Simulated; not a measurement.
# Cu2Sc2O4, r2SCAN: a self-consistent calculation at fixed positions

Program: an electronic-structure code (development build), plane waves with its own PAW datasets. The cell matches entry 4000163 of the Crystallography Open Database, at 1.040 times its volume per atom.

## Input

Lengths are in Å, energies in eV and positions fractional. Keys for the starting density, mixing and convergence are left out.

```yaml
crystal:
  lattice:
    - [3.26147915, 0.0, 0.0]
    - [-1.63073957, 2.82452463, 0.0]
    - [0.0, 0.0, 11.55485047]
  atoms:
    - { symbol: Cu, position: [0.3333, 0.6667, 0.25] }
    - { symbol: Cu, position: [0.6666, 0.3333, 0.75] }
    - { symbol: Sc, position: [0.0, 0.0, 0.0] }
    - { symbol: Sc, position: [0.0, 0.0, 0.5] }
    - { symbol: O, position: [0.3333, 0.6667, 0.08955] }
    - { symbol: O, position: [0.6666, 0.3333, 0.58955] }
    - { symbol: O, position: [0.3333, 0.6667, 0.41045] }
    - { symbol: O, position: [0.6667, 0.3334, 0.91045] }
kpoints:
  mp_grid: { grid: [6, 6, 2], shift: [0.0, 0.0, 0.5] }
magnetization:
  spin_polarized: true
scf:
  occupations: { method: fermi_dirac }
hamiltonian:
  pseudopotentials: { kind: paw }
  xc: r2scan
basis:
  ecutwfc: 500
```

## Result

- Free energy: -19828.2577 eV per cell, -2478.5322 eV per atom (its zero depends on the PAW datasets)
- Energy extrapolated to zero smearing: -19828.2577 eV per cell
- Valence electrons: 84
- k-points at the start of the run: 36
- Spin: collinear, with every site's spin moment under 0.01 μB

Electrons near each atom are the smooth valence density's integral over a sphere (radii in Å: Cu 1.40, Sc 1.40, O 0.95). The spheres may overlap, only waves up to 11 Å⁻¹ are summed, and the values aren't ionic charges.

| Atom | Electrons |
|---|---|
| Cu 1 | 18.89 |
| Cu 2 | 18.89 |
| Sc 3 | 9.81 |
| Sc 4 | 9.80 |
| O 5 | 5.78 |
| O 6 | 5.78 |
| O 7 | 5.78 |
| O 8 | 5.78 |

Long-wave Fourier components of the smooth valence density, as its integral over the cell times exp(-iG·r), in electrons:

| h k l | d, Å | Re | Im |
|---|---|---|---|
| 0 0 2 | 5.777 | -7.15 | 0.00 |
| 0 0 4 | 2.889 | 29.8 | 0.00 |
| 0 1 0 | 2.825 | -11.0 | 0.00 |
| 1 0 0 | 2.825 | -11.0 | -0.01 |
| 1 -1 0 | 2.825 | -11.0 | -0.01 |
| 0 1 1 | 2.744 | 32.0 | 0.00 |
| 0 1 -1 | 2.744 | -32.0 | 0.00 |
| 1 0 1 | 2.744 | -32.0 | -0.01 |
| 1 0 -1 | 2.744 | 32.0 | 0.01 |
| 1 -1 1 | 2.744 | 32.0 | 0.01 |
| 1 -1 -1 | 2.744 | -32.0 | -0.01 |
| 0 1 2 | 2.538 | 20.7 | 0.00 |
| 0 1 -2 | 2.538 | 20.7 | 0.00 |
| 1 0 2 | 2.538 | 20.7 | 0.01 |

This state isn't known to be the ground state.
